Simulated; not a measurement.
# Na4Zn2P4, r2SCAN: a self-consistent calculation at fixed positions

Program: an electronic-structure code (development build), plane waves with its own PAW datasets. The cell is a known structure type with other elements put in, then strained and with its atoms displaced. It was generated, and needn't be a real material.

## Input

Lengths are in Å, energies in eV and positions fractional. Keys for the starting density, mixing and convergence are left out.

```yaml
crystal:
  lattice:
    - [3.954653, -0.003544, -0.024311]
    - [1.984081, -7.406058, -0.013563]
    - [0.042484, -0.00129, -6.741639]
  atoms:
    - { symbol: Na, position: [0.738445, 0.575886, 0.520098] }
    - { symbol: Na, position: [0.274746, 0.438773, 0.047822] }
    - { symbol: Na, position: [0.526677, 0.914146, 0.203696] }
    - { symbol: Na, position: [0.48428, 0.073135, 0.690694] }
    - { symbol: Zn, position: [0.897052, 0.168474, 0.361385] }
    - { symbol: Zn, position: [0.109021, 0.832732, 0.817011] }
    - { symbol: P, position: [0.927653, 0.14751, 0.990213] }
    - { symbol: P, position: [0.074131, 0.873251, 0.464819] }
    - { symbol: P, position: [0.695702, 0.66736, 0.907542] }
    - { symbol: P, position: [0.293194, 0.328612, 0.436895] }
kpoints:
  mp_grid: { grid: [5, 3, 3], shift: [0.0, 0.0, 0.5] }
magnetization:
  spin_polarized: false
scf:
  occupations: { method: fermi_dirac }
  lower_state_search: "off"
hamiltonian:
  pseudopotentials: { kind: paw }
  xc: r2scan
basis:
  ecutwfc: 500
```

## Result

- Free energy: -15643.4554 eV per cell, -1564.3455 eV per atom (its zero depends on the PAW datasets)
- Energy extrapolated to zero smearing: -15643.3332 eV per cell
- Valence electrons: 80
- k-points at the start of the run: 23
- Spin: not polarised

Electrons near each atom are the smooth valence density's integral over a sphere (radii in Å: Na 1.40, Zn 1.40, P 1.39). The spheres may overlap, only waves up to 11 Å⁻¹ are summed, and the values aren't ionic charges.

| Atom | Electrons |
|---|---|
| Na 1 | 8.39 |
| Na 2 | 8.35 |
| Na 3 | 8.46 |
| Na 4 | 8.47 |
| Zn 5 | 11.61 |
| Zn 6 | 11.44 |
| P 7 | 4.24 |
| P 8 | 4.46 |
| P 9 | 4.41 |
| P 10 | 4.47 |

Long-wave Fourier components of the smooth valence density, as its integral over the cell times exp(-iG·r), in electrons:

| h k l | d, Å | Re | Im |
|---|---|---|---|
| 0 1 0 | 7.404 | 11.9 | 0.84 |
| 0 0 1 | 6.741 | -3.82 | 0.03 |
| 0 1 1 | 4.986 | -13.5 | 7.12 |
| 0 1 -1 | 4.984 | 9.40 | 4.26 |
| 1 1 0 | 3.822 | 0.55 | -0.59 |
| 1 0 0 | 3.819 | 2.00 | 0.16 |
| 0 2 0 | 3.702 | 3.96 | -0.07 |
| 0 0 2 | 3.371 | 0.81 | 6.15 |
| 1 1 1 | 3.342 | -5.72 | 11.3 |
| 1 0 1 | 3.340 | 3.98 | -12.2 |
| 1 1 -1 | 3.308 | 5.74 | 9.16 |
| 1 0 -1 | 3.306 | -7.56 | -13.7 |
| 0 2 1 | 3.245 | 3.54 | 13.7 |
| 0 2 -1 | 3.244 | -1.68 | 15.5 |

This state isn't known to be the ground state.
